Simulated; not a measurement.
# TePd3O6, r2SCAN: a self-consistent calculation at fixed positions

Program: an electronic-structure code (development build), plane waves with its own PAW datasets. The cell is a known structure type with other elements put in, at an estimated volume. It was generated, and needn't be a real material.

## Input

Lengths are in Å, energies in eV and positions fractional. Keys for the starting density, mixing and convergence are left out.

```yaml
crystal:
  lattice:
    - [5.3412203, 0.0, 0.0]
    - [-2.67060964, 4.62563482, 0.0]
    - [-2.67060964, 1.54187794, 4.79903886]
  atoms:
    - { symbol: Te, position: [0.148, 0.852, 0.444] }
    - { symbol: Pd, position: [0.648, 0.352, 0.944] }
    - { symbol: Pd, position: [0.352, 0.648, 0.056] }
    - { symbol: O, position: [0.444, 0.25, 0.25] }
    - { symbol: O, position: [0.75, 0.944, 0.25] }
    - { symbol: O, position: [0.056, 0.556, 0.25] }
    - { symbol: Pd, position: [0.852, 0.148, 0.556] }
    - { symbol: O, position: [0.556, 0.75, 0.75] }
    - { symbol: O, position: [0.25, 0.056, 0.75] }
    - { symbol: O, position: [0.944, 0.444, 0.75] }
kpoints:
  mp_grid: { grid: [4, 4, 4], shift: [0.0, 0.0, 0.5] }
magnetization:
  spin_polarized: false
scf:
  occupations: { method: fermi_dirac }
  lower_state_search: "off"
hamiltonian:
  pseudopotentials: { kind: paw }
  xc: r2scan
basis:
  ecutwfc: 500
```

## Result

- Free energy: -31351.9615 eV per cell, -3135.1961 eV per atom (its zero depends on the PAW datasets)
- Energy extrapolated to zero smearing: -31351.8595 eV per cell
- Valence electrons: 106
- k-points at the start of the run: 12
- Spin: not polarised

Electrons near each atom are the smooth valence density's integral over a sphere (radii in Å: Te 1.40, Pd 1.40, O 0.95). The spheres may overlap, only waves up to 11 Å⁻¹ are summed, and the values aren't ionic charges.

| Atom | Electrons |
|---|---|
| Te 1 | 14.20 |
| Pd 2 | 17.36 |
| Pd 3 | 17.42 |
| O 4 | 5.66 |
| O 5 | 5.66 |
| O 6 | 5.66 |
| Pd 7 | 17.42 |
| O 8 | 5.64 |
| O 9 | 5.64 |
| O 10 | 5.64 |

Long-wave Fourier components of the smooth valence density, as its integral over the cell times exp(-iG·r), in electrons:

| h k l | d, Å | Re | Im |
|---|---|---|---|
| 0 0 1 | 4.799 | 2.37 | 0.92 |
| 0 1 0 | 4.404 | -1.55 | -2.05 |
| 1 0 0 | 4.404 | -1.55 | 2.05 |
| 1 -1 -1 | 4.404 | -1.55 | -2.05 |
| 1 -1 0 | 3.892 | -17.8 | 2.47 |
| 0 1 1 | 3.892 | -17.8 | 2.47 |
| 1 0 -1 | 3.892 | -17.8 | -2.47 |
| 0 1 -1 | 2.841 | -32.4 | 1.25 |
| 1 0 1 | 2.841 | -32.4 | -1.25 |
| 1 -1 -2 | 2.841 | -32.4 | 1.25 |
| 1 1 0 | 2.671 | 28.0 | 0.04 |
| 1 -2 -1 | 2.671 | 28.0 | 0.04 |
| 2 -1 -1 | 2.671 | 28.0 | -0.04 |
| 1 -1 1 | 2.445 | 0.12 | -1.95 |

This state isn't known to be the ground state.
